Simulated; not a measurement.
# Pb3Y, r2SCAN with spin-orbit coupling: a self-consistent calculation at fixed positions

Program: an electronic-structure code (development build), plane waves with its own PAW datasets. The cell is a known structure type with other elements put in, at an estimated volume. It was generated, and needn't be a real material.

## Input

Lengths are in Å, energies in eV and positions fractional. Keys for the starting density, mixing and convergence are left out.

```yaml
crystal:
  lattice:
    - [4.831143, 0.0, 0.0]
    - [0.0, 4.831143, 0.0]
    - [0.0, 0.0, 4.831143]
  atoms:
    - { symbol: Pb, position: [0.0, 0.5, 0.5] }
    - { symbol: Pb, position: [0.5, 0.0, 0.5] }
    - { symbol: Pb, position: [0.5, 0.5, 0.0] }
    - { symbol: "Y", position: [0.0, 0.0, 0.0] }
kpoints:
  mp_grid: { grid: [4, 4, 4], shift: [0.5, 0.5, 0.5] }
magnetization:
  noncollinear: true
  spin_orbit: true
scf:
  occupations: { method: gaussian, width: 0.2279 }
hamiltonian:
  pseudopotentials: { kind: paw_fr }
  xc: r2scan
basis:
  ecutwfc: 500
```

## Result

- Free energy: -39519.1310 eV per cell, -9879.7828 eV per atom (its zero depends on the PAW datasets)
- Energy extrapolated to zero smearing: -39519.0762 eV per cell
- Valence electrons: 53
- k-points at the start of the run: 4
- Spin: spinor wavefunctions, with every site's spin moment under 0.01 μB

Electrons near each atom are the smooth valence density's integral over a sphere (radii in Å: Pb 1.40, Y 1.40). The spheres may overlap, only waves up to 11 Å⁻¹ are summed, and the values aren't ionic charges.

| Atom | Electrons |
|---|---|
| Pb 1 | 12.12 |
| Pb 2 | 12.12 |
| Pb 3 | 12.12 |
| Y 4 | 8.75 |

Long-wave Fourier components of the smooth valence density, as its integral over the cell times exp(-iG·r), in electrons:

| h k l | d, Å | Re | Im |
|---|---|---|---|
| 0 0 1 | 4.831 | -2.92 | 0.00 |
| 0 1 0 | 4.831 | -2.92 | 0.00 |
| 1 0 0 | 4.831 | -2.92 | 0.00 |
| 0 1 1 | 3.416 | -2.66 | 0.00 |
| 0 1 -1 | 3.416 | -2.66 | 0.00 |
| 1 0 1 | 3.416 | -2.66 | 0.00 |
| 1 0 -1 | 3.416 | -2.66 | 0.00 |
| 1 1 0 | 3.416 | -2.66 | 0.00 |
| 1 -1 0 | 3.416 | -2.66 | 0.00 |
| 1 1 1 | 2.789 | 25.5 | 0.00 |
| 1 1 -1 | 2.789 | 25.5 | 0.00 |
| 1 -1 1 | 2.789 | 25.5 | 0.00 |
| 1 -1 -1 | 2.789 | 25.5 | 0.00 |
| 0 0 2 | 2.416 | 21.1 | 0.00 |

This state isn't known to be the ground state.
